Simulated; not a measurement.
# Sb3MgNb2O9, r2SCAN +U: a self-consistent calculation at fixed positions

Program: an electronic-structure code (development build), plane waves with its own PAW datasets. The cell is a known structure type with other elements put in, then strained and with its atoms displaced. It was generated, and needn't be a real material.

## Input

Lengths are in Å, energies in eV and positions fractional. Keys for the starting density, mixing and convergence are left out.

```yaml
crystal:
  lattice:
    - [5.578242, 0.033511, -0.019815]
    - [-2.7601, 4.824871, -0.017949]
    - [-0.024317, -0.039475, 7.016368]
  atoms:
    - { symbol: Sb, position: [0.326226, 0.657234, 0.661866] }
    - { symbol: Sb, position: [0.65569, 0.309598, 0.319391] }
    - { symbol: Sb, position: [0.981329, 0.008612, 0.994178] }
    - { symbol: Mg, position: [0.990769, 0.997337, 0.491552] }
    - { symbol: Nb, position: [0.320867, 0.638239, 0.181889] }
    - { symbol: Nb, position: [0.63974, 0.324507, 0.835824] }
    - { symbol: O, position: [0.522918, 0.988677, 0.991153] }
    - { symbol: O, position: [0.978635, 0.506125, 0.983967] }
    - { symbol: O, position: [0.512844, 0.520328, 0.00843] }
    - { symbol: O, position: [0.122486, 0.327149, 0.31529] }
    - { symbol: O, position: [0.652108, 0.816772, 0.319456] }
    - { symbol: O, position: [0.176768, 0.827972, 0.34303] }
    - { symbol: O, position: [0.330539, 0.148136, 0.672626] }
    - { symbol: O, position: [0.834647, 0.683953, 0.686041] }
    - { symbol: O, position: [0.852717, 0.188652, 0.668895] }
kpoints:
  mp_grid: { grid: [4, 4, 3], shift: [0.5, 0.0, 0.0] }
magnetization:
  spin_polarized: false
scf:
  occupations: { method: cold, width: 0.0132 }
  lower_state_search: "off"
hamiltonian:
  pseudopotentials: { kind: paw }
  xc: r2scan
  hubbard:
    projectors: all-electron-ortho-atomic
    sites: [{ species: Nb, l: d, u_eff: 2.15 }]
basis:
  ecutwfc: 500
```

## Result

- Free energy: -35664.7312 eV per cell, -2377.6487 eV per atom (its zero depends on the PAW datasets)
- Energy extrapolated to zero smearing: -35664.7311 eV per cell
- Valence electrons: 135
- k-points at the start of the run: 24
- Spin: not polarised

Electrons near each atom are the smooth valence density's integral over a sphere (radii in Å: Sb 1.40, Mg 1.40, Nb 1.40, O 0.95). The spheres may overlap, only waves up to 11 Å⁻¹ are summed, and the values aren't ionic charges.

| Atom | Electrons |
|---|---|
| Sb 1 | 12.63 |
| Sb 2 | 12.71 |
| Sb 3 | 12.68 |
| Mg 4 | 9.90 |
| Nb 5 | 12.37 |
| Nb 6 | 12.11 |
| O 7 | 5.74 |
| O 8 | 5.77 |
| O 9 | 5.83 |
| O 10 | 5.82 |
| O 11 | 5.77 |
| O 12 | 5.71 |
| O 13 | 5.74 |
| O 14 | 5.67 |
| O 15 | 5.67 |

Eigenvalues of the Hubbard occupation matrices (for one spin):

- Nb 5 4d: 0.28 0.28 0.28 0.35 0.35
- Nb 6 4d: 0.26 0.27 0.28 0.34 0.36

Long-wave Fourier components of the smooth valence density, as its integral over the cell times exp(-iG·r), in electrons:

| h k l | d, Å | Re | Im |
|---|---|---|---|
| 0 0 1 | 7.016 | 3.35 | -0.58 |
| 1 0 0 | 4.858 | -0.91 | 1.98 |
| 0 1 0 | 4.841 | -1.14 | -1.00 |
| 1 -1 0 | 4.808 | -1.57 | 4.01 |
| 1 0 -1 | 4.016 | -0.83 | 3.83 |
| 0 1 -1 | 4.006 | -8.11 | -2.51 |
| 1 0 1 | 3.973 | -8.28 | 5.24 |
| 1 -1 -1 | 3.967 | -8.28 | -1.24 |
| 1 -1 1 | 3.966 | 5.76 | 1.51 |
| 0 1 1 | 3.964 | -1.51 | -0.41 |
| 0 0 2 | 3.508 | -4.67 | 2.29 |
| 1 0 -2 | 2.860 | 31.4 | 1.63 |
| 0 1 -2 | 2.856 | 3.91 | -1.31 |
| 1 -1 -2 | 2.834 | 0.17 | 2.98 |

This state isn't known to be the ground state.
